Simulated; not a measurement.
# O6CdCl2, PBE with spin-orbit coupling: a self-consistent calculation at fixed positions

Program: an electronic-structure code (development build), plane waves with its own PAW datasets. The cell is a known structure type with other elements put in, at an estimated volume. It was generated, and needn't be a real material.

## Input

Lengths are in Å, energies in eV and positions fractional. Keys for the starting density, mixing and convergence are left out.

```yaml
crystal:
  lattice:
    - [0.0, 3.894099, 0.0]
    - [5.107185, -1.94705, 0.0]
    - [2.853726, 0.0, -7.063228]
  atoms:
    - { symbol: O, position: [0.306, 0.612, 0.5623] }
    - { symbol: O, position: [0.694, 0.388, 0.4377] }
    - { symbol: Cd, position: [0.0, 0.0, 0.0] }
    - { symbol: Cl, position: [0.188, 0.376, 0.3603] }
    - { symbol: Cl, position: [0.812, 0.624, 0.6397] }
    - { symbol: O, position: [0.331, 0.662, 0.1265] }
    - { symbol: O, position: [0.669, 0.338, 0.8735] }
    - { symbol: O, position: [0.027, 0.054, 0.3024] }
    - { symbol: O, position: [0.973, 0.946, 0.6976] }
kpoints:
  mp_grid: { grid: [5, 4, 3], shift: [0.0, 0.5, 0.5] }
magnetization:
  noncollinear: true
  spin_orbit: true
scf:
  occupations: { method: fermi_dirac }
hamiltonian:
  pseudopotentials: { kind: paw_fr }
  xc: pbe
basis:
  ecutwfc: 420
```

## Result

- Free energy: -13800.0447 eV per cell, -1533.3383 eV per atom (its zero depends on the PAW datasets)
- Energy extrapolated to zero smearing: -13800.0364 eV per cell
- Valence electrons: 70
- k-points at the start of the run: 30
- Spin: spinor wavefunctions, with every site's spin moment under 0.01 μB

Electrons near each atom are the smooth valence density's integral over a sphere (radii in Å: O 0.95, Cd 1.40, Cl 1.28). The spheres may overlap, only waves up to 11 Å⁻¹ are summed, and the values aren't ionic charges.

| Atom | Electrons |
|---|---|
| O 1 | 5.39 |
| O 2 | 5.39 |
| Cd 3 | 18.35 |
| Cl 4 | 6.18 |
| Cl 5 | 6.18 |
| O 6 | 5.43 |
| O 7 | 5.43 |
| O 8 | 5.40 |
| O 9 | 5.40 |

Long-wave Fourier components of the smooth valence density, as its integral over the cell times exp(-iG·r), in electrons:

| h k l | d, Å | Re | Im |
|---|---|---|---|
| 0 0 1 | 7.063 | 4.40 | 0.00 |
| 0 1 1 | 4.866 | 16.5 | 0.00 |
| 0 1 0 | 4.735 | 6.01 | 0.00 |
| 1 0 0 | 3.602 | 19.2 | 0.00 |
| 1 -1 0 | 3.602 | 19.2 | 0.00 |
| 0 1 2 | 3.536 | 23.1 | 0.00 |
| 0 0 2 | 3.532 | 12.3 | 0.00 |
| 1 0 1 | 3.411 | 0.33 | 0.00 |
| 1 -1 -1 | 3.411 | 0.33 | 0.00 |
| 0 1 -1 | 3.389 | 21.3 | 0.00 |
| 1 0 -1 | 3.038 | 17.3 | 0.00 |
| 1 -1 1 | 3.038 | 17.3 | 0.00 |
| 1 0 2 | 2.723 | -2.78 | 0.00 |
| 1 -1 -2 | 2.723 | -2.78 | 0.00 |

This state isn't known to be the ground state.
